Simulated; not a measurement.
# TlS2Cr, PBEsol: a self-consistent calculation at fixed positions

Program: an electronic-structure code (development build), plane waves with its own PAW datasets. The cell is strained, with displaced atoms. It was generated, and needn't be a real material.

## Input

Lengths are in Å, energies in eV and positions fractional. Keys for the starting density, mixing and convergence are left out.

```yaml
crystal:
  lattice:
    - [3.467553, -0.009108, 0.015526]
    - [-1.741664, 3.037399, -0.05166]
    - [-1.70434, 0.91082, 7.168092]
  atoms:
    - { symbol: Tl, position: [0.12677, 0.797599, 0.522743] }
    - { symbol: S, position: [0.445619, 0.599498, 0.180565] }
    - { symbol: Cr, position: [0.007062, 0.940224, 0.009924] }
    - { symbol: S, position: [0.635249, 0.409747, 0.832779] }
kpoints:
  mp_grid: { grid: [6, 6, 3], shift: [0.5, 0.5, 0.5] }
magnetization:
  spin_polarized: false
scf:
  occupations: { method: fermi_dirac, width: 0.061 }
  lower_state_search: "off"
hamiltonian:
  pseudopotentials: { kind: paw }
  xc: pbesol
basis:
  ecutwfc: 420
```

## Result

- Free energy: -16415.8751 eV per cell, -4103.9688 eV per atom (its zero depends on the PAW datasets)
- Energy extrapolated to zero smearing: -16415.8403 eV per cell
- Valence electrons: 39
- k-points at the start of the run: 54
- Spin: not polarised

Electrons near each atom are the smooth valence density's integral over a sphere (radii in Å: Tl 1.40, S 1.32, Cr 1.40). The spheres may overlap, only waves up to 11 Å⁻¹ are summed, and the values aren't ionic charges.

| Atom | Electrons |
|---|---|
| Tl 1 | 11.23 |
| S 2 | 5.41 |
| Cr 3 | 13.73 |
| S 4 | 5.44 |

Long-wave Fourier components of the smooth valence density, as its integral over the cell times exp(-iG·r), in electrons:

| h k l | d, Å | Re | Im |
|---|---|---|---|
| 0 0 1 | 7.188 | 6.35 | 0.61 |
| 0 0 2 | 3.594 | 14.2 | -3.26 |
| 0 1 0 | 3.014 | 6.41 | 10.3 |
| 1 -1 -1 | 2.978 | 7.80 | 3.75 |
| 1 0 0 | 2.972 | 9.95 | -4.20 |
| 1 -1 0 | 2.922 | 7.00 | -10.1 |
| 1 0 -1 | 2.898 | 4.45 | 4.13 |
| 0 1 1 | 2.897 | 6.40 | -3.19 |
| 0 1 -1 | 2.676 | 3.17 | -2.29 |
| 1 0 1 | 2.616 | 1.66 | 4.91 |
| 1 -1 -2 | 2.608 | 3.08 | -7.67 |
| 1 -1 1 | 2.498 | 13.9 | -0.29 |
| 1 0 -2 | 2.473 | 15.9 | -2.55 |
| 0 1 2 | 2.447 | 13.7 | 6.15 |

This state isn't known to be the ground state.
